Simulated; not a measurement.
# Au5Sr, LDA: a self-consistent calculation at fixed positions

Program: an electronic-structure code (development build), plane waves with its own PAW datasets. The cell is a known structure type with other elements put in, then strained and with its atoms displaced. It was generated, and needn't be a real material.

## Input

Lengths are in Å, energies in eV and positions fractional. Keys for the starting density, mixing and convergence are left out.

```yaml
crystal:
  lattice:
    - [2.846552, 4.852914, 0.037129]
    - [-2.804619, 4.828704, 0.05729]
    - [-0.016094, 0.043514, 4.467811]
  atoms:
    - { symbol: Au, position: [0.378468, 0.263655, 0.989947] }
    - { symbol: Au, position: [0.618552, 0.706232, 0.950268] }
    - { symbol: Sr, position: [0.003291, 0.964237, 0.005448] }
    - { symbol: Au, position: [0.501155, 0.474032, 0.558421] }
    - { symbol: Au, position: [0.463043, 0.0303, 0.463183] }
    - { symbol: Au, position: [0.032482, 0.519103, 0.458864] }
kpoints:
  mp_grid: { grid: [4, 4, 4], shift: [0.0, 0.5, 0.0] }
magnetization:
  spin_polarized: false
scf:
  occupations: { method: fermi_dirac }
  lower_state_search: "off"
hamiltonian:
  pseudopotentials: { kind: paw }
  xc: lda
basis:
  ecutwfc: 420
```

## Result

- Free energy: -67769.9735 eV per cell, -11294.9956 eV per atom (its zero depends on the PAW datasets)
- Energy extrapolated to zero smearing: -67769.9500 eV per cell
- Valence electrons: 105
- k-points at the start of the run: 32
- Spin: not polarised

Electrons near each atom are the smooth valence density's integral over a sphere (radii in Å: Au 1.40, Sr 1.40). The spheres may overlap, only waves up to 11 Å⁻¹ are summed, and the values aren't ionic charges.

| Atom | Electrons |
|---|---|
| Au 1 | 18.24 |
| Au 2 | 18.02 |
| Sr 3 | 8.05 |
| Au 4 | 18.13 |
| Au 5 | 18.22 |
| Au 6 | 17.95 |

Long-wave Fourier components of the smooth valence density, as the integral over the cell of the density times exp(-iG·r), in electrons:

| h k l | d, Å | Re | Im |
|---|---|---|---|
| 1 0 0 | 4.899 | -31.4 | -7.01 |
| 0 1 0 | 4.862 | -14.4 | -2.53 |
| 1 1 0 | 4.840 | -25.0 | 6.39 |
| 0 0 1 | 4.467 | -7.25 | 3.45 |
| 0 1 1 | 3.316 | 10.1 | -2.50 |
| 1 1 1 | 3.315 | 7.01 | 2.97 |
| 1 0 1 | 3.307 | -4.53 | -3.97 |
| 1 0 -1 | 3.295 | 2.38 | 13.1 |
| 0 1 -1 | 3.263 | 14.5 | 8.26 |
| 1 1 -1 | 3.251 | 0.76 | -13.0 |
| 1 -1 0 | 2.825 | 11.5 | -8.05 |
| 2 1 0 | 2.813 | 15.5 | 10.1 |
| 1 2 0 | 2.792 | 12.2 | -0.79 |
| 2 0 0 | 2.449 | 31.1 | 0.21 |

This state isn't known to be the ground state.
